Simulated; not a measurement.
# Li2P2H4O4, a composed functional: a self-consistent calculation at fixed positions

Program: an electronic-structure code (development build), plane waves with its own PAW datasets. The cell is strained, with displaced atoms. It was generated, and needn't be a real material.

## Input

Lengths are in Å, energies in eV and positions fractional. Keys for the starting density, mixing and convergence are left out.

```yaml
crystal:
  lattice:
    - [0.054177, 5.303935, -0.099218]
    - [4.76128, -2.604246, 0.087639]
    - [2.047989, 0.137004, -6.165363]
  atoms:
    - { symbol: Li, position: [0.248522, 0.982703, 0.005866] }
    - { symbol: Li, position: [0.744787, 0.011585, 0.998836] }
    - { symbol: P, position: [0.80965, 0.619307, 0.741405] }
    - { symbol: P, position: [0.197422, 0.381371, 0.273166] }
    - { symbol: H, position: [0.658109, 0.701287, 0.587474] }
    - { symbol: H, position: [0.983747, 0.32863, 0.404577] }
    - { symbol: H, position: [0.34481, 0.313663, 0.416983] }
    - { symbol: H, position: [0.025644, 0.677818, 0.579435] }
    - { symbol: O, position: [0.926179, 0.833882, 0.855635] }
    - { symbol: O, position: [0.083684, 0.177541, 0.140105] }
    - { symbol: O, position: [0.642942, 0.267556, 0.851356] }
    - { symbol: O, position: [0.35221, 0.730145, 0.15796] }
kpoints:
  mp_grid: { grid: [4, 4, 3], shift: [0.5, 0.5, 0.5] }
magnetization:
  spin_polarized: false
scf:
  occupations: { method: gaussian, width: 0.0251 }
hamiltonian:
  pseudopotentials: { kind: paw }
  xc: { exchange: { rpbe: 0.11, rpw86: 0.89 }, correlation: pbe }
basis:
  ecutwfc: 420
```

## Result

- Free energy: -4308.4689 eV per cell, -359.0391 eV per atom (its zero depends on the PAW datasets)
- Energy extrapolated to zero smearing: -4308.4689 eV per cell
- Valence electrons: 44
- k-points at the start of the run: 24
- Spin: not polarised

Electrons near each atom are the smooth valence density's integral over a sphere (radii in Å: Li 1.40, P 1.39, H 0.66, O 0.95). The spheres may overlap, only waves up to 11 Å⁻¹ are summed, and the values aren't ionic charges.

| Atom | Electrons |
|---|---|
| Li 1 | 3.91 |
| Li 2 | 3.85 |
| P 3 | 7.72 |
| P 4 | 7.68 |
| H 5 | 0.77 |
| H 6 | 0.92 |
| H 7 | 0.84 |
| H 8 | 0.81 |
| O 9 | 5.98 |
| O 10 | 5.92 |
| O 11 | 5.81 |
| O 12 | 5.82 |

Long-wave Fourier components of the smooth valence density, as its integral over the cell times exp(-iG·r), in electrons:

| h k l | d, Å | Re | Im |
|---|---|---|---|
| 0 0 1 | 6.178 | 14.8 | -0.20 |
| 1 0 0 | 4.596 | 5.69 | -0.50 |
| 1 -1 0 | 4.567 | 3.71 | 0.03 |
| 0 1 0 | 4.556 | 2.75 | -0.06 |
| 0 1 1 | 4.363 | 4.55 | 0.06 |
| 1 0 1 | 4.072 | -15.0 | 0.38 |
| 1 -1 -1 | 3.906 | -15.4 | -0.59 |
| 1 -1 1 | 3.476 | 14.2 | -0.06 |
| 1 0 -1 | 3.395 | 15.5 | -0.07 |
| 0 1 -1 | 3.224 | 10.1 | -0.63 |
| 0 0 2 | 3.089 | -3.40 | 0.34 |
| 0 1 2 | 3.025 | 8.45 | -0.70 |
| 1 0 2 | 2.821 | -9.61 | 0.28 |
| 1 1 1 | 2.730 | -3.53 | 0.21 |

This state isn't known to be the ground state.
